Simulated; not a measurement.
# PtCoF6, PBE +U: a self-consistent calculation at fixed positions

Program: an electronic-structure code (development build), plane waves with its own PAW datasets. The cell is strained, with displaced atoms. It was generated, and needn't be a real material.

## Input

Lengths are in Å, energies in eV and positions fractional. Keys for the starting density, mixing and convergence are left out.

```yaml
crystal:
  lattice:
    - [4.82641, -0.010045, 0.039675]
    - [-2.421904, 4.114277, -0.073587]
    - [0.042327, -2.796641, 4.560424]
  atoms:
    - { symbol: Pt, position: [0.963419, 0.983983, 0.992443] }
    - { symbol: Co, position: [0.508352, 0.981444, 0.489245] }
    - { symbol: F, position: [0.216072, 0.842873, 0.758936] }
    - { symbol: F, position: [0.898696, 0.099517, 0.696425] }
    - { symbol: F, position: [0.689704, 0.560395, 0.787885] }
    - { symbol: F, position: [0.754615, 0.055921, 0.222859] }
    - { symbol: F, position: [0.11152, 0.881543, 0.200475] }
    - { symbol: F, position: [0.34651, 0.467927, 0.217845] }
kpoints:
  mp_grid: { grid: [5, 5, 4], shift: [0.5, 0.5, 0.0] }
magnetization:
  spin_polarized: true
scf:
  occupations: { method: fermi_dirac }
hamiltonian:
  pseudopotentials: { kind: paw }
  xc: pbe
  hubbard:
    projectors: all-electron-ortho-atomic
    sites: [{ species: Co, l: d, u_eff: 1.63 }]
basis:
  ecutwfc: 420
```

## Result

- Free energy: -22484.0649 eV per cell, -2810.5081 eV per atom (its zero depends on the PAW datasets)
- Energy extrapolated to zero smearing: -22484.0640 eV per cell
- Valence electrons: 77
- k-points at the start of the run: 51
- Spin: collinear
- Total spin moment of the cell: about 3.0 μB

Electrons near each atom are the smooth valence density's integral over a sphere (radii in Å: Pt 1.40, Co 1.39, F 0.96). The spheres may overlap, only waves up to 11 Å⁻¹ are summed, and the values aren't ionic charges. The spin moments are the program's own, from other spheres that don't overlap.

| Atom | Electrons | Spin moment, μB |
|---|---|---|
| Pt 1 | 21.20 | 0.04 |
| Co 2 | 16.89 | 2.42 |
| F 3 | 6.81 | 0.03 |
| F 4 | 6.78 | 0.06 |
| F 5 | 7.40 | 0.03 |
| F 6 | 7.19 | 0.03 |
| F 7 | 6.96 | 0.01 |
| F 8 | 6.89 | 0.06 |

Eigenvalues of the Hubbard occupation matrices (spin up; spin down):

- Co 2 3d: 0.99 0.99 1.00 1.00 1.00; 0.09 0.12 0.13 0.99 0.99

Long-wave Fourier components of the smooth valence density, as the integral over the cell of the density times exp(-iG·r), in electrons:

| h k l | d, Å | Re | Im |
|---|---|---|---|
| 0 0 1 | 4.523 | 3.44 | -0.30 |
| 1 0 0 | 3.973 | 4.05 | 4.05 |
| 0 1 -1 | 3.960 | 0.62 | 4.08 |
| 1 -1 0 | 3.955 | 4.12 | 5.01 |
| 1 -1 1 | 3.595 | 33.1 | -3.91 |
| 1 0 -1 | 3.541 | 29.1 | -3.25 |
| 0 1 0 | 3.475 | 31.5 | 7.08 |
| 0 1 -2 | 2.649 | 18.6 | 2.30 |
| 1 0 1 | 2.629 | 14.8 | 3.66 |
| 1 -1 -1 | 2.597 | 15.1 | -3.28 |
| 2 -1 0 | 2.413 | 8.70 | 1.81 |
| 1 -2 1 | 2.386 | 6.64 | -4.50 |
| 1 1 -1 | 2.378 | 4.80 | 1.91 |
| 1 -1 2 | 2.303 | -1.13 | 0.76 |

This state isn't known to be the ground state.
